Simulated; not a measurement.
# Pb4Te2O10, PBE: a self-consistent calculation at fixed positions

Program: an electronic-structure code (development build), plane waves with its own PAW datasets. The cell is strained, with displaced atoms. It was generated, and needn't be a real material.

## Input

Lengths are in Å, energies in eV and positions fractional. Keys for the starting density, mixing and convergence are left out.

```yaml
crystal:
  lattice:
    - [0.13857, 5.678311, -0.077336]
    - [6.151473, -2.680323, -0.033428]
    - [-2.109321, 2.866351, -5.996398]
  atoms:
    - { symbol: Pb, position: [0.2956, 0.396088, 0.817438] }
    - { symbol: Pb, position: [0.286381, 0.897067, 0.318315] }
    - { symbol: Pb, position: [0.607063, 0.035982, 0.81048] }
    - { symbol: Pb, position: [0.615617, 0.540477, 0.318649] }
    - { symbol: Te, position: [0.948242, 0.712718, 0.814027] }
    - { symbol: Te, position: [0.953743, 0.215389, 0.307757] }
    - { symbol: O, position: [0.689534, 0.505135, 0.944788] }
    - { symbol: O, position: [0.873528, 0.008194, 0.452419] }
    - { symbol: O, position: [0.249907, 0.908343, 0.6882] }
    - { symbol: O, position: [0.968981, 0.405243, 0.182394] }
    - { symbol: O, position: [0.091414, 0.478611, 0.556154] }
    - { symbol: O, position: [0.835045, 0.976057, 0.05199] }
    - { symbol: O, position: [0.588886, 0.238843, 0.447272] }
    - { symbol: O, position: [0.204009, 0.736416, 0.946474] }
    - { symbol: O, position: [0.29272, 0.20842, 0.186946] }
    - { symbol: O, position: [0.729791, 0.70559, 0.67873] }
kpoints:
  mp_grid: { grid: [4, 3, 3], shift: [0.0, 0.5, 0.5] }
magnetization:
  spin_polarized: false
scf:
  occupations: { method: fermi_dirac }
  lower_state_search: "off"
hamiltonian:
  pseudopotentials: { kind: paw }
  xc: pbe
basis:
  ecutwfc: 420
```

## Result

- Free energy: -67249.4513 eV per cell, -4203.0907 eV per atom (its zero depends on the PAW datasets)
- Energy extrapolated to zero smearing: -67249.4513 eV per cell
- Valence electrons: 148
- k-points at the start of the run: 19
- Spin: not polarised

Electrons near each atom are the smooth valence density's integral over a sphere (radii in Å: Pb 1.40, Te 1.40, O 0.95). The spheres may overlap, only waves up to 11 Å⁻¹ are summed, and the values aren't ionic charges.

| Atom | Electrons |
|---|---|
| Pb 1 | 11.95 |
| Pb 2 | 11.90 |
| Pb 3 | 12.04 |
| Pb 4 | 12.00 |
| Te 5 | 15.82 |
| Te 6 | 15.86 |
| O 7 | 5.78 |
| O 8 | 5.77 |
| O 9 | 5.79 |
| O 10 | 5.87 |
| O 11 | 5.82 |
| O 12 | 5.83 |
| O 13 | 5.76 |
| O 14 | 5.76 |
| O 15 | 5.87 |
| O 16 | 5.84 |

Long-wave Fourier components of the smooth valence density, as the integral over the cell of the density times exp(-iG·r), in electrons:

| h k l | d, Å | Re | Im |
|---|---|---|---|
| 0 0 1 | 5.981 | -0.23 | 0.49 |
| 0 1 0 | 5.860 | -0.23 | 0.08 |
| 0 1 -1 | 5.126 | 20.2 | 10.4 |
| 1 0 0 | 5.018 | 11.2 | 4.76 |
| 1 -1 1 | 4.909 | 11.2 | -4.64 |
| 1 0 1 | 4.582 | 1.69 | -5.84 |
| 1 -1 0 | 4.361 | -0.87 | -5.28 |
| 0 1 1 | 3.625 | -25.7 | 3.64 |
| 1 1 0 | 3.429 | -1.19 | 1.39 |
| 1 -1 2 | 3.404 | 2.55 | 2.60 |
| 1 0 -1 | 3.377 | 0.27 | 2.71 |
| 1 -2 1 | 3.268 | 0.44 | 2.30 |
| 0 1 -2 | 3.117 | 0.13 | 1.38 |
| 0 2 -1 | 3.066 | -0.42 | -0.60 |

This state isn't known to be the ground state.
